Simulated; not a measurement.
# Br6Y2, PBE: a self-consistent calculation at fixed positions

Program: an electronic-structure code (development build), plane waves with its own PAW datasets. The cell is a known structure type with other elements put in, then strained and with its atoms displaced. It was generated, and needn't be a real material. It carries a charge of -1 e.

## Input

Lengths are in Å, energies in eV and positions fractional. Keys for the starting density, mixing and convergence are left out.

```yaml
crystal:
  lattice:
    - [6.879386, 0.003403, 0.01504]
    - [-3.436746, 5.979966, 0.000624]
    - [-3.424728, 2.00093, 6.388808]
  atoms:
    - { symbol: Br, position: [0.047493, 0.586464, 0.258391], spin: 0.125 }
    - { symbol: Br, position: [0.411444, 0.244097, 0.248575], spin: 0.125 }
    - { symbol: Br, position: [0.764441, 0.939589, 0.231885], spin: 0.125 }
    - { symbol: Br, position: [0.954863, 0.434587, 0.780381], spin: 0.125 }
    - { symbol: Br, position: [0.575867, 0.783991, 0.780218], spin: 0.125 }
    - { symbol: Br, position: [0.218654, 0.075675, 0.739602], spin: 0.125 }
    - { symbol: "Y", position: [0.15108, 0.842176, 0.46426], spin: 0.125 }
    - { symbol: "Y", position: [0.802946, 0.202501, 0.51099], spin: 0.125 }
kpoints:
  mp_grid: { grid: [3, 3, 3], shift: [0.5, 0.5, 0.0] }
magnetization:
  spin_polarized: true
scf:
  occupations: { method: fermi_dirac, width: 0.0877 }
hamiltonian:
  pseudopotentials: { kind: paw }
  xc: pbe
basis:
  ecutwfc: 420
total_charge: -1.0
```

## Result

- Free energy: -24404.2813 eV per cell, -3050.5352 eV per atom (its zero depends on the PAW datasets)
- Energy extrapolated to zero smearing: -24404.2180 eV per cell
- Valence electrons: 65
- k-points at the start of the run: 14
- Spin: collinear, with every site's spin moment under 0.01 μB

Electrons near each atom are the smooth valence density's integral over a sphere (radii in Å: Br 1.40, Y 1.40). The spheres may overlap, only waves up to 11 Å⁻¹ are summed, and the values aren't ionic charges.

| Atom | Electrons |
|---|---|
| Br 1 | 6.27 |
| Br 2 | 6.24 |
| Br 3 | 6.15 |
| Br 4 | 6.17 |
| Br 5 | 6.15 |
| Br 6 | 6.14 |
| Y 7 | 9.07 |
| Y 8 | 9.01 |

Long-wave Fourier components of the smooth valence density, as the integral over the cell of the density times exp(-iG·r), in electrons:

| h k l | d, Å | Re | Im |
|---|---|---|---|
| 0 0 1 | 6.394 | -15.4 | -1.42 |
| 0 1 0 | 5.706 | 8.82 | -0.92 |
| 1 0 0 | 5.705 | 10.3 | 0.76 |
| 1 -1 -1 | 5.689 | 14.3 | 4.94 |
| 0 1 1 | 5.082 | -5.91 | 1.48 |
| 1 -1 0 | 5.068 | -9.99 | -2.28 |
| 1 0 -1 | 5.054 | -7.65 | 1.03 |
| 1 0 1 | 3.747 | -5.91 | -0.12 |
| 0 1 -1 | 3.736 | -6.25 | 1.77 |
| 1 -1 -2 | 3.732 | -9.05 | 0.89 |
| 1 1 0 | 3.451 | 0.61 | 0.61 |
| 1 -2 -1 | 3.449 | 1.90 | 2.34 |
| 2 -1 -1 | 3.440 | -0.06 | 2.22 |
| 0 1 2 | 3.233 | -0.31 | -2.09 |

This state isn't known to be the ground state.
